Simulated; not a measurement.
# Pb8Rh4, a composed functional: a self-consistent calculation at fixed positions

Program: an electronic-structure code (development build), plane waves with its own PAW datasets. The cell is a known structure type with other elements put in, then strained and with its atoms displaced. It was generated, and needn't be a real material.

## Input

Lengths are in Å, energies in eV and positions fractional. Keys for the starting density, mixing and convergence are left out.

```yaml
crystal:
  lattice:
    - [6.985913, 0.020545, 0.024897]
    - [0.02017, 6.850183, -0.009679]
    - [-3.248031, -0.018395, 6.213565]
  atoms:
    - { symbol: Pb, position: [0.387587, 0.384137, 0.206152] }
    - { symbol: Pb, position: [0.639445, 0.869844, 0.288922] }
    - { symbol: Pb, position: [0.633065, 0.65042, 0.828195] }
    - { symbol: Pb, position: [0.34003, 0.121031, 0.686777] }
    - { symbol: Pb, position: [0.142277, 0.636146, 0.379368] }
    - { symbol: Pb, position: [0.852855, 0.15074, 0.115641] }
    - { symbol: Pb, position: [0.834618, 0.37371, 0.651296] }
    - { symbol: Pb, position: [0.165871, 0.844012, 0.867401] }
    - { symbol: Rh, position: [0.276516, 0.95976, 0.289199] }
    - { symbol: Rh, position: [0.700528, 0.517077, 0.213961] }
    - { symbol: Rh, position: [0.718633, 0.038292, 0.690782] }
    - { symbol: Rh, position: [0.279663, 0.475468, 0.768138] }
kpoints:
  mp_grid: { grid: [3, 3, 3], shift: [0.5, 0.5, 0.5] }
magnetization:
  spin_polarized: false
scf:
  occupations: { method: fermi_dirac }
  lower_state_search: "off"
hamiltonian:
  pseudopotentials: { kind: paw }
  xc: { exchange: b88, correlation: lyp }
basis:
  ecutwfc: 420
```

## Result

- Free energy: -121143.4230 eV per cell, -10095.2852 eV per atom (its zero depends on the PAW datasets)
- Energy extrapolated to zero smearing: -121143.3005 eV per cell
- Valence electrons: 180
- k-points at the start of the run: 14
- Spin: not polarised

Electrons near each atom are the smooth valence density's integral over a sphere (radii in Å: Pb 1.40, Rh 1.40). The spheres may overlap, only waves up to 11 Å⁻¹ are summed, and the values aren't ionic charges.

| Atom | Electrons |
|---|---|
| Pb 1 | 12.23 |
| Pb 2 | 12.21 |
| Pb 3 | 12.15 |
| Pb 4 | 12.19 |
| Pb 5 | 12.14 |
| Pb 6 | 12.05 |
| Pb 7 | 12.16 |
| Pb 8 | 12.09 |
| Rh 9 | 16.29 |
| Rh 10 | 16.55 |
| Rh 11 | 16.31 |
| Rh 12 | 16.39 |

Long-wave Fourier components of the smooth valence density, as its integral over the cell times exp(-iG·r), in electrons:

| h k l | d, Å | Re | Im |
|---|---|---|---|
| 0 1 0 | 6.850 | -2.36 | 2.45 |
| 0 0 1 | 6.225 | -1.43 | 0.58 |
| 1 0 0 | 6.203 | -17.2 | -0.15 |
| 1 0 -1 | 5.980 | -3.65 | 0.40 |
| 0 1 -1 | 4.614 | -14.2 | 1.11 |
| 1 1 0 | 4.607 | 9.13 | -2.15 |
| 0 1 1 | 4.600 | 4.54 | 2.08 |
| 1 -1 0 | 4.589 | -5.30 | -0.24 |
| 1 1 -1 | 4.519 | 33.8 | -2.78 |
| 1 -1 -1 | 4.490 | 35.1 | 4.83 |
| 1 0 1 | 3.636 | 1.21 | 6.48 |
| 1 0 -2 | 3.502 | -7.77 | 0.66 |
| 2 0 -1 | 3.490 | 7.91 | 8.34 |
| 0 2 0 | 3.425 | 34.9 | 1.56 |

This state isn't known to be the ground state.
